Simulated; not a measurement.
# Mg6Te6, PBE: a self-consistent calculation at fixed positions

Program: an electronic-structure code (development build), plane waves with its own PAW datasets. The cell is a slab in vacuum. It was generated, and needn't be a real material.

## Input

Lengths are in Å, energies in eV and positions fractional. Keys for the starting density, mixing and convergence are left out.

```yaml
crystal:
  lattice:
    - [4.521253, 0.0, 0.0]
    - [-2.221015, -3.883486, 0.0]
    - [0.0, 0.0, 33.833441]
  atoms:
    - { symbol: Mg, position: [0.650521, 0.329609, 0.179958] }
    - { symbol: Mg, position: [0.594694, 0.256287, 0.394163] }
    - { symbol: Mg, position: [0.611004, 0.217247, 0.61278] }
    - { symbol: Mg, position: [0.360974, 0.658541, 0.075576] }
    - { symbol: Mg, position: [0.340016, 0.621883, 0.291147] }
    - { symbol: Mg, position: [0.254752, 0.565672, 0.502732] }
    - { symbol: Te, position: [0.690297, 0.382395, 0.040276] }
    - { symbol: Te, position: [0.635207, 0.300248, 0.258441] }
    - { symbol: Te, position: [0.648849, 0.270673, 0.478267] }
    - { symbol: Te, position: [0.310362, 0.645528, 0.151175] }
    - { symbol: Te, position: [0.290407, 0.55052, 0.363762] }
    - { symbol: Te, position: [0.294748, 0.60192, 0.58596] }
kpoints:
  mp_grid: { grid: [5, 5, 1], shift: [0.5, 0.0, 0.0] }
magnetization:
  spin_polarized: false
scf:
  occupations: { method: fermi_dirac, width: 0.1035 }
hamiltonian:
  pseudopotentials: { kind: paw }
  xc: pbe
basis:
  ecutwfc: 420
```

## Result

- Free energy: -53429.8225 eV per cell, -4452.4852 eV per atom (its zero depends on the PAW datasets)
- Energy extrapolated to zero smearing: -53429.7419 eV per cell
- Valence electrons: 156
- k-points at the start of the run: 13
- Spin: not polarised

Electrons near each atom are the smooth valence density's integral over a sphere (radii in Å: Mg 1.40, Te 1.40). The spheres may overlap, only waves up to 11 Å⁻¹ are summed, and the values aren't ionic charges.

| Atom | Electrons |
|---|---|
| Mg 1 | 8.97 |
| Mg 2 | 8.92 |
| Mg 3 | 8.88 |
| Mg 4 | 8.98 |
| Mg 5 | 9.06 |
| Mg 6 | 9.00 |
| Te 7 | 14.11 |
| Te 8 | 14.27 |
| Te 9 | 14.28 |
| Te 10 | 14.30 |
| Te 11 | 14.33 |
| Te 12 | 14.26 |

Long-wave Fourier components of the smooth valence density, as its integral over the cell times exp(-iG·r), in electrons:

| h k l | d, Å | Re | Im |
|---|---|---|---|
| 0 0 1 | 33.833 | -30.7 | -61.5 |
| 0 0 2 | 16.917 | 18.0 | -26.0 |
| 0 0 3 | 11.278 | -3.33 | 0.75 |
| 0 0 4 | 8.458 | -6.94 | -22.2 |
| 0 0 5 | 6.767 | 9.16 | -7.54 |
| 0 0 6 | 5.639 | -1.44 | -0.48 |
| 0 0 7 | 4.833 | -5.72 | -27.1 |
| 0 0 8 | 4.229 | 21.3 | -7.21 |
| 1 0 0 | 3.925 | -55.6 | -9.03 |
| 1 0 1 | 3.899 | 7.12 | 35.0 |
| 1 0 -1 | 3.899 | 12.4 | -13.3 |
| 1 -1 0 | 3.890 | -49.1 | 7.44 |
| 0 1 0 | 3.884 | -60.1 | -17.6 |
| 1 -1 1 | 3.865 | 13.7 | 5.67 |

This state isn't known to be the ground state.
